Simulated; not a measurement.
# PbNCa3, r2SCAN: a self-consistent calculation at fixed positions

Program: an electronic-structure code (development build), plane waves with its own PAW datasets. The cell is a slab in vacuum. It was generated, and needn't be a real material.

## Input

Lengths are in Å, energies in eV and positions fractional. Keys for the starting density, mixing and convergence are left out.

```yaml
crystal:
  lattice:
    - [4.920167, 0.0, 0.0]
    - [0.010945, -10.900134, 0.0]
    - [0.0, 0.0, 12.134565]
  atoms:
    - { symbol: Pb, position: [0.501454, 0.602692, 0.044019] }
    - { symbol: "N", position: [0.007721, 0.305557, 0.130264] }
    - { symbol: Ca, position: [0.508099, 0.802302, 0.133572] }
    - { symbol: Ca, position: [0.494468, 0.102462, 0.043286] }
    - { symbol: Ca, position: [0.007876, 0.59739, 0.048504] }
kpoints:
  mp_grid: { grid: [4, 2, 1], shift: [0.5, 0.0, 0.0] }
magnetization:
  spin_polarized: false
scf:
  occupations: { method: gaussian, width: 0.0774 }
  lower_state_search: "off"
hamiltonian:
  pseudopotentials: { kind: paw }
  xc: r2scan
basis:
  ecutwfc: 500
```

## Result

- Free energy: -17758.5060 eV per cell, -3551.7012 eV per atom (its zero depends on the PAW datasets)
- Energy extrapolated to zero smearing: -17758.4846 eV per cell
- Valence electrons: 49
- k-points at the start of the run: 4
- Spin: not polarised

Electrons near each atom are the smooth valence density's integral over a sphere (radii in Å: Pb 1.40, N 1.02, Ca 1.40). The spheres may overlap, only waves up to 11 Å⁻¹ are summed, and the values aren't ionic charges.

| Atom | Electrons |
|---|---|
| Pb 1 | 12.50 |
| N 2 | 4.19 |
| Ca 3 | 8.61 |
| Ca 4 | 8.17 |
| Ca 5 | 8.79 |

Long-wave Fourier components of the smooth valence density, as its integral over the cell times exp(-iG·r), in electrons:

| h k l | d, Å | Re | Im |
|---|---|---|---|
| 0 0 1 | 12.135 | 40.8 | -19.8 |
| 0 1 0 | 10.900 | -9.80 | 11.9 |
| 0 1 1 | 8.109 | -4.42 | 12.0 |
| 0 1 -1 | 8.109 | -14.1 | 7.53 |
| 0 0 2 | 6.067 | 22.7 | -28.3 |
| 0 2 0 | 5.450 | -1.92 | -17.9 |
| 0 1 2 | 5.301 | -0.86 | 9.39 |
| 0 1 -2 | 5.301 | -14.5 | 1.02 |
| 0 2 1 | 4.972 | -0.70 | -13.9 |
| 0 2 -1 | 4.972 | 2.36 | -23.4 |
| 1 0 0 | 4.920 | -13.8 | -0.38 |
| 1 0 1 | 4.560 | -12.0 | 4.37 |
| 1 0 -1 | 4.560 | -11.9 | -5.16 |
| 1 1 0 | 4.486 | -7.26 | -8.78 |

This state isn't known to be the ground state.
